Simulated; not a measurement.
# V2Cl4, r2SCAN +U: a self-consistent calculation at fixed positions

Program: an electronic-structure code (development build), plane waves with its own PAW datasets. The cell is a known structure type with other elements put in, at an estimated volume. It was generated, and needn't be a real material.

## Input

Lengths are in Å, energies in eV and positions fractional. Keys for the starting density, mixing and convergence are left out.

```yaml
crystal:
  lattice:
    - [6.01371841, 0.0, 0.0]
    - [0.0, 6.01371841, 0.0]
    - [0.0, 0.0, 3.95312788]
  atoms:
    - { symbol: V, position: [0.0, 0.0, 0.0], spin: 3.0 }
    - { symbol: V, position: [0.5, 0.5, 0.5], spin: 3.0 }
    - { symbol: Cl, position: [0.304, 0.304, 0.0] }
    - { symbol: Cl, position: [0.696, 0.696, 0.0] }
    - { symbol: Cl, position: [0.804, 0.196, 0.5] }
    - { symbol: Cl, position: [0.196, 0.804, 0.5] }
kpoints:
  mp_grid: { grid: [3, 3, 5], shift: [0.0, 0.0, 0.5] }
magnetization:
  spin_polarized: true
scf:
  occupations: { method: fermi_dirac, width: 0.0138 }
hamiltonian:
  pseudopotentials: { kind: paw }
  xc: r2scan
  hubbard:
    projectors: all-electron-ortho-atomic
    sites: [{ species: V, l: d, u_eff: 5.14 }]
basis:
  ecutwfc: 500
```

## Result

- Free energy: -10175.4829 eV per cell, -1695.9138 eV per atom (its zero depends on the PAW datasets)
- Energy extrapolated to zero smearing: -10175.4829 eV per cell
- Valence electrons: 54
- k-points at the start of the run: 9
- Spin: collinear
- Total spin moment of the cell: about 6.0 μB

Electrons near each atom are the smooth valence density's integral over a sphere (radii in Å: V 1.40, Cl 1.28). The spheres may overlap, only waves up to 11 Å⁻¹ are summed, and the values aren't ionic charges. The spin moments are the program's own, from other spheres that don't overlap.

| Atom | Electrons | Spin moment, μB |
|---|---|---|
| V 1 | 11.62 | 2.62 |
| V 2 | 11.62 | 2.62 |
| Cl 3 | 6.29 | -0.01 |
| Cl 4 | 6.29 | -0.01 |
| Cl 5 | 6.29 | -0.01 |
| Cl 6 | 6.29 | -0.01 |

Long-wave Fourier components of the smooth valence density, as the integral over the cell of the density times exp(-iG·r), in electrons:

| h k l | d, Å | Re | Im |
|---|---|---|---|
| 1 1 0 | 4.252 | 22.0 | 0.00 |
| 1 -1 0 | 4.252 | 22.0 | 0.00 |
| 0 1 1 | 3.303 | 12.2 | 0.00 |
| 0 1 -1 | 3.303 | 12.2 | 0.00 |
| 1 0 1 | 3.303 | 12.2 | 0.00 |
| 1 0 -1 | 3.303 | 12.2 | 0.00 |
| 0 2 0 | 3.007 | 5.70 | 0.00 |
| 2 0 0 | 3.007 | 5.70 | 0.00 |
| 1 1 1 | 2.895 | -11.9 | 0.00 |
| 1 1 -1 | 2.895 | -11.9 | 0.00 |
| 1 -1 1 | 2.895 | 11.9 | 0.00 |
| 1 -1 -1 | 2.895 | 11.9 | 0.00 |
| 1 2 0 | 2.689 | 7.04 | 0.00 |
| 1 -2 0 | 2.689 | -7.04 | 0.00 |

This state isn't known to be the ground state.
